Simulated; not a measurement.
# SnMn3N, HSE06: a self-consistent calculation at fixed positions

Program: an electronic-structure code (development build), plane waves with its own PAW datasets. The cell is strained, with displaced atoms. It was generated, and needn't be a real material.

## Input

Lengths are in Å, energies in eV and positions fractional. Keys for the starting density, mixing and convergence are left out.

```yaml
crystal:
  lattice:
    - [4.047052, 0.015173, -0.032632]
    - [0.015173, 4.093237, 0.012957]
    - [-0.032632, 0.012957, 3.994692]
  atoms:
    - { symbol: Sn, position: [0.048599, 0.023056, 0.006543] }
    - { symbol: Mn, position: [0.978397, 0.528894, 0.583755], spin: 4.5 }
    - { symbol: Mn, position: [0.519191, 0.005597, 0.462933], spin: -4.5 }
    - { symbol: Mn, position: [0.480634, 0.454631, 0.011956], spin: 4.5 }
    - { symbol: "N", position: [0.443299, 0.533782, 0.557062] }
kpoints:
  mp_grid: { grid: [5, 5, 5], shift: [0, 0, 0] }
magnetization:
  spin_polarized: true
scf:
  occupations: { method: fermi_dirac }
hamiltonian:
  pseudopotentials: { kind: paw }
  xc: hse06
basis:
  ecutwfc: 420
```

## Result

- Free energy: -18105.8594 eV per cell, -3621.1719 eV per atom (its zero depends on the PAW datasets)
- Energy extrapolated to zero smearing: -18105.8379 eV per cell
- Valence electrons: 64
- k-points at the start of the run: 63
- Spin: collinear
- Total spin moment of the cell: about 3.7 μB

Electrons near each atom are the smooth valence density's integral over a sphere (radii in Å: Sn 1.40, Mn 1.40, N 1.02). The spheres may overlap, only waves up to 11 Å⁻¹ are summed, and the values aren't ionic charges. The spin moments are the program's own, from other spheres that don't overlap.

| Atom | Electrons | Spin moment, μB |
|---|---|---|
| Sn 1 | 12.66 | -0.03 |
| Mn 2 | 14.76 | 3.31 |
| Mn 3 | 14.61 | -3.48 |
| Mn 4 | 14.89 | 3.25 |
| N 5 | 5.13 | -0.04 |

Long-wave Fourier components of the smooth valence density, as its integral over the cell times exp(-iG·r), in electrons:

| h k l | d, Å | Re | Im |
|---|---|---|---|
| 0 1 0 | 4.093 | -5.19 | -2.28 |
| 1 0 0 | 4.047 | -6.07 | -2.87 |
| 0 0 1 | 3.994 | -3.73 | 3.36 |
| 1 1 0 | 2.889 | -0.46 | 3.13 |
| 0 1 1 | 2.868 | -1.62 | -14.0 |
| 1 -1 0 | 2.867 | 0.86 | -3.37 |
| 1 0 -1 | 2.866 | 1.69 | -11.6 |
| 0 1 -1 | 2.849 | 1.41 | 2.22 |
| 1 0 1 | 2.820 | 1.23 | 1.85 |
| 1 1 -1 | 2.349 | 26.9 | 0.92 |
| 1 -1 -1 | 2.347 | 27.5 | 0.04 |
| 1 1 1 | 2.333 | 27.0 | -3.58 |
| 1 -1 1 | 2.312 | 28.8 | -4.37 |
| 0 2 0 | 2.046 | 28.5 | -1.56 |

This state isn't known to be the ground state.
